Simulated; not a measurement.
# MnZn3F12K4, LDA +U: a self-consistent calculation at fixed positions

Program: an electronic-structure code (development build), plane waves with its own PAW datasets. The cell is a crystal's, with a point defect. It was generated, and needn't be a real material.

## Input

Lengths are in Å, energies in eV and positions fractional. Keys for the starting density, mixing and convergence are left out.

```yaml
crystal:
  lattice:
    - [4.02780295, 4.02780295, 0.0]
    - [-4.02780295, 4.02780295, 0.0]
    - [0.0, 0.0, 8.05560589]
  atoms:
    - { symbol: Mn, position: [0.0, 0.0, 0.0], spin: 3.0 }
    - { symbol: Zn, position: [0.0, 0.0, 0.5] }
    - { symbol: Zn, position: [0.5, 0.5, 0.0] }
    - { symbol: Zn, position: [0.5, 0.5, 0.5] }
    - { symbol: F, position: [0.25, 0.75, 0.0] }
    - { symbol: F, position: [0.25, 0.75, 0.5] }
    - { symbol: F, position: [0.75, 0.25, 0.0] }
    - { symbol: F, position: [0.75, 0.25, 0.5] }
    - { symbol: F, position: [0.25, 0.25, 0.0] }
    - { symbol: F, position: [0.25, 0.25, 0.5] }
    - { symbol: F, position: [0.75, 0.75, 0.0] }
    - { symbol: F, position: [0.75, 0.75, 0.5] }
    - { symbol: F, position: [0.0, 0.0, 0.25] }
    - { symbol: F, position: [0.0, 0.0, 0.75] }
    - { symbol: F, position: [0.5, 0.5, 0.25] }
    - { symbol: F, position: [0.5, 0.5, 0.75] }
    - { symbol: K, position: [0.5, 0.0, 0.25] }
    - { symbol: K, position: [0.5, 0.0, 0.75] }
    - { symbol: K, position: [0.0, 0.5, 0.25] }
    - { symbol: K, position: [0.0, 0.5, 0.75] }
kpoints:
  mp_grid: { grid: [3, 3, 3], shift: [0.0, 0.0, 0.0] }
magnetization:
  spin_polarized: true
scf:
  occupations: { method: fermi_dirac, width: 0.0378 }
hamiltonian:
  pseudopotentials: { kind: paw }
  xc: lda
  hubbard:
    projectors: all-electron-ortho-atomic
    sites: [{ species: Mn, l: d, u_eff: 3.69 }]
basis:
  ecutwfc: 420
total_charge: 2
```

## Result

- Free energy: -29116.3289 eV per cell, -1455.8164 eV per atom (its zero depends on the PAW datasets)
- Energy extrapolated to zero smearing: -29116.3176 eV per cell
- Valence electrons: 169
- k-points at the start of the run: 6
- Spin: collinear
- Total spin moment of the cell: about 3.2 μB

Electrons near each atom are the smooth valence density's integral over a sphere (radii in Å: Mn 1.40, Zn 1.40, F 0.96, K 1.40). The spheres may overlap, only waves up to 11 Å⁻¹ are summed, and the values aren't ionic charges. The spin moments are the program's own, from other spheres that don't overlap.

| Atom | Electrons | Spin moment, μB |
|---|---|---|
| Mn 1 | 14.34 | 3.45 |
| Zn 2 | 11.56 | -0.07 |
| Zn 3 | 11.58 | -0.09 |
| Zn 4 | 11.58 | -0.07 |
| F 5 | 6.66 | -0.04 |
| F 6 | 6.66 | -0.03 |
| F 7 | 6.66 | -0.04 |
| F 8 | 6.66 | -0.03 |
| F 9 | 6.66 | -0.04 |
| F 10 | 6.66 | -0.03 |
| F 11 | 6.66 | -0.04 |
| F 12 | 6.66 | -0.03 |
| F 13 | 6.65 | -0.06 |
| F 14 | 6.65 | -0.06 |
| F 15 | 6.66 | -0.07 |
| F 16 | 6.66 | -0.07 |
| K 17 | 7.78 | 0.00 |
| K 18 | 7.78 | 0.00 |
| K 19 | 7.78 | 0.00 |
| K 20 | 7.78 | 0.00 |

Eigenvalues of the Hubbard occupation matrices (spin up; spin down):

- Mn 1 3d: 0.61 0.77 1.00 1.00 1.00; 0.06 0.06 0.06 0.15 0.16

Long-wave Fourier components of the smooth valence density, as its integral over the cell times exp(-iG·r), in electrons:

| h k l | d, Å | Re | Im |
|---|---|---|---|
| 0 0 1 | 8.056 | 2.56 | 0.00 |
| 0 1 0 | 5.696 | 2.40 | 0.00 |
| 1 0 0 | 5.696 | 2.40 | 0.00 |
| 0 1 1 | 4.651 | 2.33 | 0.00 |
| 0 1 -1 | 4.651 | 2.33 | 0.00 |
| 1 0 1 | 4.651 | 2.33 | 0.00 |
| 1 0 -1 | 4.651 | 2.33 | 0.00 |
| 1 1 0 | 4.028 | 39.2 | 0.00 |
| 1 -1 0 | 4.028 | 39.2 | 0.00 |
| 0 0 2 | 4.028 | 39.3 | 0.00 |
| 1 1 1 | 3.603 | 2.05 | 0.00 |
| 1 1 -1 | 3.603 | 2.05 | 0.00 |
| 1 -1 1 | 3.603 | 2.05 | 0.00 |
| 1 -1 -1 | 3.603 | 2.05 | 0.00 |

This state isn't known to be the ground state.
